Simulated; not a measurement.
# Fe2As2, PBE +U: a self-consistent calculation at fixed positions

Program: an electronic-structure code (development build), plane waves with its own PAW datasets. The cell is a known structure type with other elements put in, at an estimated volume. It was generated, and needn't be a real material.

## Input

Lengths are in Å, energies in eV and positions fractional. Keys for the starting density, mixing and convergence are left out.

```yaml
crystal:
  lattice:
    - [5.25145488, 2.62572744, 2.62572744]
    - [2.62572744, 5.25145488, 2.62572744]
    - [2.62572744, 2.62572744, 5.25145488]
  atoms:
    - { symbol: Fe, position: [0.0, 0.0, 0.0], spin: 4.0 }
    - { symbol: Fe, position: [0.5, 0.5, 0.5], spin: 4.0 }
    - { symbol: As, position: [0.25, 0.25, 0.25] }
    - { symbol: As, position: [0.75, 0.75, 0.75] }
kpoints:
  mp_grid: { grid: [6, 6, 6], shift: [0.0, 0.0, 0.0] }
magnetization:
  spin_polarized: true
scf:
  occupations: { method: fermi_dirac }
hamiltonian:
  pseudopotentials: { kind: paw }
  xc: pbe
  hubbard:
    sites: [{ species: Fe, l: d, u_eff: 4.42 }]
    projectors: all-electron-ortho-atomic
basis:
  ecutwfc: 420
```

## Result

- Free energy: -18668.3315 eV per cell, -4667.0829 eV per atom (its zero depends on the PAW datasets)
- Energy extrapolated to zero smearing: -18668.3097 eV per cell
- Valence electrons: 62
- k-points at the start of the run: 112 (the crystal's symmetry wasn't imposed)
- Spin: collinear
- Total spin moment of the cell: about 6.2 μB

Electrons near each atom are the smooth valence density's integral over a sphere (radii in Å: Fe 1.40, As 1.40). The spheres may overlap, only waves up to 11 Å⁻¹ are summed, and the values aren't ionic charges. The spin moments are the program's own, from other spheres that don't overlap.

| Atom | Electrons | Spin moment, μB |
|---|---|---|
| Fe 1 | 15.26 | 3.29 |
| Fe 2 | 15.26 | 3.29 |
| As 3 | 14.14 | -0.21 |
| As 4 | 14.14 | -0.21 |

Long-wave Fourier components of the smooth valence density, as its integral over the cell times exp(-iG·r), in electrons:

| h k l | d, Å | Re | Im |
|---|---|---|---|
| 0 0 1 | 3.167 | -0.06 | 0.00 |
| 0 1 0 | 3.167 | 0.06 | 0.00 |
| 2 2 2 | 3.032 | 2.55 | 0.00 |
| 1 0 1 | 3.032 | 2.55 | 0.00 |
| 1 1 0 | 3.032 | 2.55 | 0.00 |
| 0 1 1 | 3.032 | 2.54 | 0.00 |
| 1 1 2 | 2.626 | 39.1 | 0.00 |
| 1 2 1 | 2.626 | 39.1 | 0.00 |
| 2 1 1 | 2.626 | 39.0 | 0.00 |
| 2 2 3 | 2.021 | -0.19 | 0.00 |
| 2 3 2 | 2.021 | 0.19 | 0.00 |
| 3 3 2 | 1.857 | 28.8 | 0.00 |
| 0 1 -1 | 1.857 | 28.8 | 0.00 |
| 2 3 3 | 1.857 | 28.8 | 0.00 |

This state isn't known to be the ground state.
